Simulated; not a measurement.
# IrMn3N, PBE with spin-orbit coupling: a self-consistent calculation at fixed positions

Program: an electronic-structure code (development build), plane waves with its own PAW datasets. The cell matches entry 1009040 of the Crystallography Open Database, at 0.979 times its volume per atom.

## Input

Lengths are in Å, energies in eV and positions fractional. Keys for the starting density, mixing and convergence are left out.

```yaml
crystal:
  lattice:
    - [3.884904, 0.0, 0.0]
    - [0.0, 3.884904, 0.0]
    - [0.0, 0.0, 3.884904]
  atoms:
    - { symbol: Ir, position: [0.0, 0.0, 0.0] }
    - { symbol: Mn, position: [0.0, 0.5, 0.5] }
    - { symbol: Mn, position: [0.5, 0.0, 0.5] }
    - { symbol: Mn, position: [0.5, 0.5, 0.0] }
    - { symbol: "N", position: [0.5, 0.5, 0.5] }
kpoints:
  mp_grid: { grid: [5, 5, 5], shift: [0.0, 0.0, 0.0] }
magnetization:
  noncollinear: true
  spin_orbit: true
scf:
  occupations: { method: fermi_dirac }
hamiltonian:
  pseudopotentials: { kind: paw_fr }
  xc: pbe
basis:
  ecutwfc: 420
```

## Result

- Free energy: -24048.6047 eV per cell, -4809.7209 eV per atom (its zero depends on the PAW datasets)
- Energy extrapolated to zero smearing: -24048.4765 eV per cell
- Valence electrons: 67
- k-points at the start of the run: 10
- Spin: spinor wavefunctions, with every site's spin moment under 0.01 μB

Electrons near each atom are the smooth valence density's integral over a sphere (radii in Å: Ir 1.40, Mn 1.40, N 1.02). The spheres may overlap, only waves up to 11 Å⁻¹ are summed, and the values aren't ionic charges.

| Atom | Electrons |
|---|---|
| Ir 1 | 15.87 |
| Mn 2 | 15.08 |
| Mn 3 | 15.08 |
| Mn 4 | 15.08 |
| N 5 | 5.17 |

Long-wave Fourier components of the smooth valence density, as its integral over the cell times exp(-iG·r), in electrons:

| h k l | d, Å | Re | Im |
|---|---|---|---|
| 0 0 1 | 3.885 | -3.52 | 0.00 |
| 0 1 0 | 3.885 | -3.52 | 0.00 |
| 1 0 0 | 3.885 | -3.52 | 0.00 |
| 0 1 1 | 2.747 | 2.24 | 0.00 |
| 0 1 -1 | 2.747 | 2.24 | 0.00 |
| 1 0 1 | 2.747 | 2.24 | 0.00 |
| 1 0 -1 | 2.747 | 2.24 | 0.00 |
| 1 1 0 | 2.747 | 2.24 | 0.00 |
| 1 -1 0 | 2.747 | 2.24 | 0.00 |
| 1 1 1 | 2.243 | 29.3 | 0.00 |
| 1 1 -1 | 2.243 | 29.3 | 0.00 |
| 1 -1 1 | 2.243 | 29.3 | 0.00 |
| 1 -1 -1 | 2.243 | 29.3 | 0.00 |
| 0 0 2 | 1.942 | 29.0 | 0.00 |

A later search on this cell and these settings reached a state 216 meV per atom lower, so the state above isn't the ground state.
